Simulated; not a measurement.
# Na2OsO2Cl4, r2SCAN with spin-orbit coupling: a self-consistent calculation at fixed positions

Program: an electronic-structure code (development build), plane waves with its own PAW datasets. The cell is a known structure type with other elements put in, at an estimated volume. It was generated, and needn't be a real material.

## Input

Lengths are in Å, energies in eV and positions fractional. Keys for the starting density, mixing and convergence are left out.

```yaml
crystal:
  lattice:
    - [-3.318446, 3.318446, 4.154347]
    - [3.318446, -3.318446, 4.154347]
    - [3.318446, 3.318446, -4.154347]
  atoms:
    - { symbol: Na, position: [0.75, 0.25, 0.5] }
    - { symbol: Na, position: [0.25, 0.75, 0.5] }
    - { symbol: Os, position: [0.0, 0.0, 0.0] }
    - { symbol: O, position: [0.1999, 0.1999, 0.0] }
    - { symbol: O, position: [0.8001, 0.8001, 0.0] }
    - { symbol: Cl, position: [0.2406, 0.2406, 0.4812] }
    - { symbol: Cl, position: [0.2406, 0.7594, 0.0] }
    - { symbol: Cl, position: [0.7594, 0.7594, 0.5188] }
    - { symbol: Cl, position: [0.7594, 0.2406, 0.0] }
kpoints:
  mp_grid: { grid: [4, 4, 4], shift: [0.5, 0.5, 0.5] }
magnetization:
  noncollinear: true
  spin_orbit: true
scf:
  occupations: { method: fermi_dirac, width: 0.0573 }
hamiltonian:
  pseudopotentials: { kind: paw_fr }
  xc: r2scan
basis:
  ecutwfc: 500
```

## Result

- Free energy: -19825.5001 eV per cell, -2202.8333 eV per atom (its zero depends on the PAW datasets)
- Energy extrapolated to zero smearing: -19825.5001 eV per cell
- Valence electrons: 74
- k-points at the start of the run: 64 (the crystal's symmetry wasn't imposed)
- Spin: spinor wavefunctions, with every site's spin moment under 0.01 μB

Electrons near each atom are the smooth valence density's integral over a sphere (radii in Å: Na 1.40, Os 1.40, O 0.95, Cl 1.28). The spheres may overlap, only waves up to 11 Å⁻¹ are summed, and the values aren't ionic charges.

| Atom | Electrons |
|---|---|
| Na 1 | 8.10 |
| Na 2 | 8.10 |
| Os 3 | 16.82 |
| O 4 | 5.83 |
| O 5 | 5.83 |
| Cl 6 | 6.37 |
| Cl 7 | 6.37 |
| Cl 8 | 6.37 |
| Cl 9 | 6.37 |

Long-wave Fourier components of the smooth valence density, as its integral over the cell times exp(-iG·r), in electrons:

| h k l | d, Å | Re | Im |
|---|---|---|---|
| 1 0 -1 | 5.186 | 17.4 | 0.00 |
| 0 1 0 | 5.186 | 17.4 | 0.00 |
| 0 1 -1 | 5.186 | 17.4 | 0.00 |
| 1 0 0 | 5.186 | 17.4 | 0.00 |
| 0 0 1 | 4.693 | 7.76 | 0.00 |
| 1 -1 0 | 4.693 | 7.76 | 0.00 |
| 1 1 -1 | 4.154 | 8.06 | 0.00 |
| 1 -1 -1 | 3.318 | 16.9 | 0.00 |
| 1 -1 1 | 3.318 | 16.9 | 0.00 |
| 0 2 -1 | 3.111 | 15.2 | 0.00 |
| 1 1 -2 | 3.111 | 15.2 | 0.00 |
| 2 0 -1 | 3.111 | 15.2 | 0.00 |
| 1 1 0 | 3.111 | 15.2 | 0.00 |
| 0 1 1 | 2.795 | 10.1 | 0.00 |

This state isn't known to be the ground state.
